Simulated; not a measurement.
# B2PtCo2, r2SCAN: a self-consistent calculation at fixed positions

Program: an electronic-structure code (development build), plane waves with its own PAW datasets. The cell is a known structure type with other elements put in, then strained and with its atoms displaced. It was generated, and needn't be a real material.

## Input

Lengths are in Å, energies in eV and positions fractional. Keys for the starting density, mixing and convergence are left out.

```yaml
crystal:
  lattice:
    - [0.064091, 3.455059, -0.023134]
    - [3.388071, 0.064091, -0.015279]
    - [1.745199, 1.788522, -4.121047]
  atoms:
    - { symbol: B, position: [0.362412, 0.344642, 0.25475] }
    - { symbol: B, position: [0.607433, 0.624404, 0.775382] }
    - { symbol: Pt, position: [0.067327, 0.994745, 0.002592] }
    - { symbol: Co, position: [0.764022, 0.25372, 0.508016] }
    - { symbol: Co, position: [0.193833, 0.772852, 0.515436] }
kpoints:
  mp_grid: { grid: [6, 6, 5], shift: [0.5, 0.0, 0.5] }
magnetization:
  spin_polarized: false
scf:
  occupations: { method: fermi_dirac }
  lower_state_search: "off"
hamiltonian:
  pseudopotentials: { kind: paw }
  xc: r2scan
basis:
  ecutwfc: 500
```

## Result

- Free energy: -23111.9327 eV per cell, -4622.3865 eV per atom (its zero depends on the PAW datasets)
- Energy extrapolated to zero smearing: -23111.8549 eV per cell
- Valence electrons: 58
- k-points at the start of the run: 90
- Spin: not polarised

Electrons near each atom are the smooth valence density's integral over a sphere (radii in Å: B 1.15, Pt 1.40, Co 1.39). The spheres may overlap, only waves up to 11 Å⁻¹ are summed, and the values aren't ionic charges.

| Atom | Electrons |
|---|---|
| B 1 | 3.22 |
| B 2 | 3.15 |
| Pt 3 | 17.13 |
| Co 4 | 17.84 |
| Co 5 | 17.92 |

Long-wave Fourier components of the smooth valence density, as its integral over the cell times exp(-iG·r), in electrons:

| h k l | d, Å | Re | Im |
|---|---|---|---|
| 0 0 1 | 4.101 | -14.9 | 1.87 |
| 1 0 1 | 3.198 | 3.02 | -5.20 |
| 1 0 0 | 3.167 | 13.9 | -4.13 |
| 0 1 1 | 3.140 | 6.80 | 0.54 |
| 0 1 0 | 3.120 | 11.0 | 0.06 |
| 1 1 1 | 2.464 | -12.5 | -2.73 |
| 1 -1 0 | 2.374 | -11.4 | -8.26 |
| 1 0 2 | 2.158 | 11.0 | -3.36 |
| 0 1 2 | 2.136 | 10.0 | -0.53 |
| 1 0 -1 | 2.130 | 2.60 | -3.66 |
| 1 1 2 | 2.127 | 26.6 | -4.89 |
| 0 1 -1 | 2.118 | 7.22 | 0.55 |
| 1 1 0 | 2.097 | 25.7 | -1.72 |
| 1 -1 1 | 2.057 | 24.6 | -0.34 |

This state isn't known to be the ground state.
